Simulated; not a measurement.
# Ni2C2O6, r2SCAN: a self-consistent calculation at fixed positions

Program: an electronic-structure code (development build), plane waves with its own PAW datasets. The cell is strained, with displaced atoms. It was generated, and needn't be a real material.

## Input

Lengths are in Å, energies in eV and positions fractional. Keys for the starting density, mixing and convergence are left out.

```yaml
crystal:
  lattice:
    - [4.660711, -0.021637, -0.125006]
    - [-2.349094, 4.064811, 0.155939]
    - [-2.469739, 1.477054, 4.697305]
  atoms:
    - { symbol: Ni, position: [0.001459, 0.99489, 0.998858] }
    - { symbol: Ni, position: [0.495969, 0.487205, 0.503904] }
    - { symbol: C, position: [0.252275, 0.750219, 0.739984] }
    - { symbol: C, position: [0.758173, 0.251049, 0.25906] }
    - { symbol: O, position: [0.957836, 0.470735, 0.748958] }
    - { symbol: O, position: [0.51696, 0.735986, 0.760259] }
    - { symbol: O, position: [0.243181, 0.037103, 0.754591] }
    - { symbol: O, position: [0.029867, 0.536778, 0.250948] }
    - { symbol: O, position: [0.476255, 0.243761, 0.257195] }
    - { symbol: O, position: [0.7579, 0.975674, 0.251152] }
kpoints:
  mp_grid: { grid: [5, 5, 4], shift: [0.0, 0.0, 0.0] }
magnetization:
  spin_polarized: false
scf:
  occupations: { method: gaussian, width: 0.031 }
  lower_state_search: "off"
hamiltonian:
  pseudopotentials: { kind: paw }
  xc: r2scan
basis:
  ecutwfc: 500
```

## Result

- Free energy: -15600.0237 eV per cell, -1560.0024 eV per atom (its zero depends on the PAW datasets)
- Energy extrapolated to zero smearing: -15600.0220 eV per cell
- Valence electrons: 80
- k-points at the start of the run: 51
- Spin: not polarised

Electrons near each atom are the smooth valence density's integral over a sphere (radii in Å: Ni 1.38, C 1.06, O 0.95). The spheres may overlap, only waves up to 11 Å⁻¹ are summed, and the values aren't ionic charges.

| Atom | Electrons |
|---|---|
| Ni 1 | 17.77 |
| Ni 2 | 17.77 |
| C 3 | 5.63 |
| C 4 | 5.76 |
| O 5 | 5.94 |
| O 6 | 6.08 |
| O 7 | 5.85 |
| O 8 | 5.99 |
| O 9 | 5.98 |
| O 10 | 5.95 |

Long-wave Fourier components of the smooth valence density, as the integral over the cell of the density times exp(-iG·r), in electrons:

| h k l | d, Å | Re | Im |
|---|---|---|---|
| 0 0 1 | 4.595 | -0.18 | 0.47 |
| 1 -1 -1 | 3.962 | 0.29 | -0.69 |
| 1 0 0 | 3.837 | 0.36 | -0.36 |
| 0 1 0 | 3.837 | -0.16 | -0.92 |
| 0 1 1 | 3.567 | 18.6 | 1.12 |
| 1 0 -1 | 3.512 | 17.8 | 0.65 |
| 1 -1 0 | 3.386 | 18.1 | -1.81 |
| 1 -1 -2 | 2.723 | 34.2 | -0.65 |
| 1 0 1 | 2.587 | 33.3 | -0.33 |
| 0 1 -1 | 2.565 | 33.0 | 2.62 |
| 1 -2 -1 | 2.343 | 17.1 | -3.06 |
| 0 1 2 | 2.331 | 0.40 | 0.55 |
| 1 1 0 | 2.328 | 17.9 | 1.31 |
| 2 -1 -1 | 2.328 | 15.5 | -1.48 |

This state isn't known to be the ground state. Spin polarisation was switched off, and a magnetic state may lie much lower.
